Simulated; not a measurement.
# Co4Ge4Ce2, LDA: a self-consistent calculation at fixed positions

Program: an electronic-structure code (development build), plane waves with its own PAW datasets. The cell is a known structure type with other elements put in, then strained and with its atoms displaced. It was generated, and needn't be a real material.

## Input

Lengths are in Å, energies in eV and positions fractional. Keys for the starting density, mixing and convergence are left out.

```yaml
crystal:
  lattice:
    - [4.230604, -0.004203, -9.8e-05]
    - [-0.004203, 4.226783, -0.008659]
    - [-0.000233, -0.020606, 10.072007]
  atoms:
    - { symbol: Co, position: [0.044106, 0.006411, 0.006738] }
    - { symbol: Co, position: [0.472752, 0.450587, 0.007918] }
    - { symbol: Ge, position: [0.94618, 0.48596, 0.860578] }
    - { symbol: Ge, position: [0.534865, 0.984873, 0.154646] }
    - { symbol: Ce, position: [0.964093, 0.564402, 0.267399] }
    - { symbol: Ce, position: [0.569372, 0.97976, 0.739612] }
    - { symbol: Ge, position: [0.002288, 0.014037, 0.519856] }
    - { symbol: Ge, position: [0.4755, 0.493, 0.538022] }
    - { symbol: Co, position: [0.977831, 0.490714, 0.649567] }
    - { symbol: Co, position: [0.493306, 0.001149, 0.347229] }
kpoints:
  mp_grid: { grid: [4, 4, 2], shift: [0.5, 0.5, 0.0] }
magnetization:
  spin_polarized: false
scf:
  occupations: { method: fermi_dirac }
  lower_state_search: "off"
hamiltonian:
  pseudopotentials: { kind: paw }
  xc: lda
basis:
  ecutwfc: 420
```

## Result

- Free energy: -49910.7181 eV per cell, -4991.0718 eV per atom (its zero depends on the PAW datasets)
- Energy extrapolated to zero smearing: -49910.4671 eV per cell
- Valence electrons: 148
- k-points at the start of the run: 16
- Spin: not polarised

Electrons near each atom are the smooth valence density's integral over a sphere (radii in Å: Co 1.39, Ge 1.40, Ce 1.40). The spheres may overlap, only waves up to 11 Å⁻¹ are summed, and the values aren't ionic charges.

| Atom | Electrons |
|---|---|
| Co 1 | 16.49 |
| Co 2 | 16.48 |
| Ge 3 | 13.34 |
| Ge 4 | 13.71 |
| Ce 5 | 9.30 |
| Ce 6 | 9.39 |
| Ge 7 | 13.07 |
| Ge 8 | 13.09 |
| Co 9 | 17.25 |
| Co 10 | 17.04 |

Long-wave Fourier components of the smooth valence density, as its integral over the cell times exp(-iG·r), in electrons:

| h k l | d, Å | Re | Im |
|---|---|---|---|
| 0 0 1 | 10.072 | 1.68 | 2.41 |
| 0 0 2 | 5.036 | 19.8 | -10.1 |
| 1 0 0 | 4.231 | -0.23 | 4.04 |
| 0 1 0 | 4.227 | 1.21 | -3.62 |
| 0 1 -1 | 3.903 | -3.89 | 26.0 |
| 1 0 -1 | 3.901 | 3.55 | -28.4 |
| 1 0 1 | 3.900 | -4.69 | 24.5 |
| 0 1 1 | 3.892 | 4.05 | -32.6 |
| 0 0 3 | 3.357 | 18.6 | 10.2 |
| 0 1 -2 | 3.244 | -1.31 | -14.5 |
| 1 0 -2 | 3.239 | 3.02 | -10.3 |
| 1 0 2 | 3.239 | 2.61 | -14.6 |
| 0 1 2 | 3.231 | -1.53 | -2.19 |
| 1 -1 0 | 2.993 | -7.19 | -4.21 |

This state isn't known to be the ground state.
